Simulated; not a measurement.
# Nb4Ir4Ge4Bi4O8Ho2Br2, PBEsol: a self-consistent calculation at fixed positions

Program: an electronic-structure code (development build), plane waves with its own PAW datasets. The cell is a stack of two films. It was generated, and needn't be a real material.

## Input

Lengths are in Å, energies in eV and positions fractional. Keys for the starting density, mixing and convergence are left out.

```yaml
crystal:
  lattice:
    - [8.447705, -0.129629, -0.009508]
    - [0.060748, -3.973112, 0.017049]
    - [-0.017221, -0.065897, 15.232253]
  atoms:
    - { symbol: Nb, position: [0.995458, 0.982988, 0.146936] }
    - { symbol: Nb, position: [0.500781, 0.509318, 0.357411] }
    - { symbol: Nb, position: [0.159445, 0.990715, 0.346942] }
    - { symbol: Nb, position: [0.64827, 0.47946, 0.174033] }
    - { symbol: Ir, position: [0.767432, 0.990754, 0.301987] }
    - { symbol: Ir, position: [0.26127, 0.501633, 0.219399] }
    - { symbol: Ir, position: [0.382618, 0.971754, 0.106791] }
    - { symbol: Ir, position: [0.882614, 0.498406, 0.017844] }
    - { symbol: Ge, position: [0.691524, 0.009458, 0.05685] }
    - { symbol: Ge, position: [0.205647, 0.473463, 0.072599] }
    - { symbol: Ge, position: [0.451183, 0.0003, 0.255526] }
    - { symbol: Ge, position: [0.958763, 0.516588, 0.26398] }
    - { symbol: Bi, position: [0.384987, 0.854283, 0.485273] }
    - { symbol: Bi, position: [0.361595, 0.845975, 0.766678] }
    - { symbol: Bi, position: [0.830115, 0.858226, 0.477154] }
    - { symbol: Bi, position: [0.841009, 0.877805, 0.768252] }
    - { symbol: O, position: [0.260213, 0.865235, 0.625669] }
    - { symbol: O, position: [0.255982, 0.868495, 0.907773] }
    - { symbol: O, position: [0.263052, 0.404179, 0.476217] }
    - { symbol: O, position: [0.263125, 0.388112, 0.765063] }
    - { symbol: O, position: [0.946421, 0.856612, 0.631917] }
    - { symbol: O, position: [0.939606, 0.852051, 0.904342] }
    - { symbol: O, position: [0.96449, 0.32907, 0.48036] }
    - { symbol: O, position: [0.957902, 0.363121, 0.766075] }
    - { symbol: Ho, position: [0.120256, 0.306842, 0.621697] }
    - { symbol: Ho, position: [0.113172, 0.359265, 0.912154] }
    - { symbol: Br, position: [0.600588, 0.382005, 0.620266] }
    - { symbol: Br, position: [0.621767, 0.358961, 0.902069] }
kpoints:
  mp_grid: { grid: [2, 5, 2], shift: [0.0, 0.0, 0.5] }
magnetization:
  spin_polarized: false
scf:
  occupations: { method: fermi_dirac }
  lower_state_search: "off"
hamiltonian:
  pseudopotentials: { kind: paw }
  xc: pbesol
basis:
  ecutwfc: 420
```

## Result

- Free energy: -163529.4407 eV per cell, -5840.3372 eV per atom (its zero depends on the PAW datasets)
- Energy extrapolated to zero smearing: -163528.5145 eV per cell
- Valence electrons: 340
- k-points at the start of the run: 10
- Spin: not polarised

Electrons near each atom are the smooth valence density's integral over a sphere (radii in Å: Nb 1.40, Ir 1.40, Ge 1.40, Bi 1.40, O 0.95, Ho 1.40, Br 1.40). The spheres may overlap, only waves up to 11 Å⁻¹ are summed, and the values aren't ionic charges.

| Atom | Electrons |
|---|---|
| Nb 1 | 11.13 |
| Nb 2 | 11.41 |
| Nb 3 | 11.04 |
| Nb 4 | 11.14 |
| Ir 5 | 15.90 |
| Ir 6 | 16.17 |
| Ir 7 | 16.00 |
| Ir 8 | 15.89 |
| Ge 9 | 13.01 |
| Ge 10 | 13.40 |
| Ge 11 | 13.59 |
| Ge 12 | 13.20 |
| Bi 13 | 13.00 |
| Bi 14 | 12.81 |
| Bi 15 | 12.69 |
| Bi 16 | 12.73 |
| O 17 | 5.64 |
| O 18 | 5.54 |
| O 19 | 5.56 |
| O 20 | 5.68 |
| O 21 | 5.55 |
| O 22 | 5.55 |
| O 23 | 5.52 |
| O 24 | 5.60 |
| Ho 25 | 18.94 |
| Ho 26 | 19.11 |
| Br 27 | 6.01 |
| Br 28 | 5.99 |

Long-wave Fourier components of the smooth valence density, as its integral over the cell times exp(-iG·r), in electrons:

| h k l | d, Å | Re | Im |
|---|---|---|---|
| 0 0 1 | 15.232 | 17.9 | -39.5 |
| 1 0 0 | 8.445 | 34.0 | -31.5 |
| 0 0 2 | 7.616 | -17.1 | -15.0 |
| 1 0 -1 | 7.393 | -2.33 | -22.3 |
| 1 0 1 | 7.378 | 20.8 | 32.0 |
| 1 0 -2 | 5.663 | 22.6 | 2.27 |
| 1 0 2 | 5.649 | 1.31 | 7.07 |
| 0 0 3 | 5.077 | -0.73 | 7.43 |
| 1 0 -3 | 4.356 | 1.80 | -9.51 |
| 1 0 3 | 4.347 | 26.2 | 35.2 |
| 2 0 0 | 4.222 | -18.8 | 24.5 |
| 2 0 -1 | 4.072 | -15.2 | -9.87 |
| 2 0 1 | 4.066 | -2.74 | -12.9 |
| 0 1 0 | 3.972 | 2.95 | 1.12 |

This state isn't known to be the ground state.
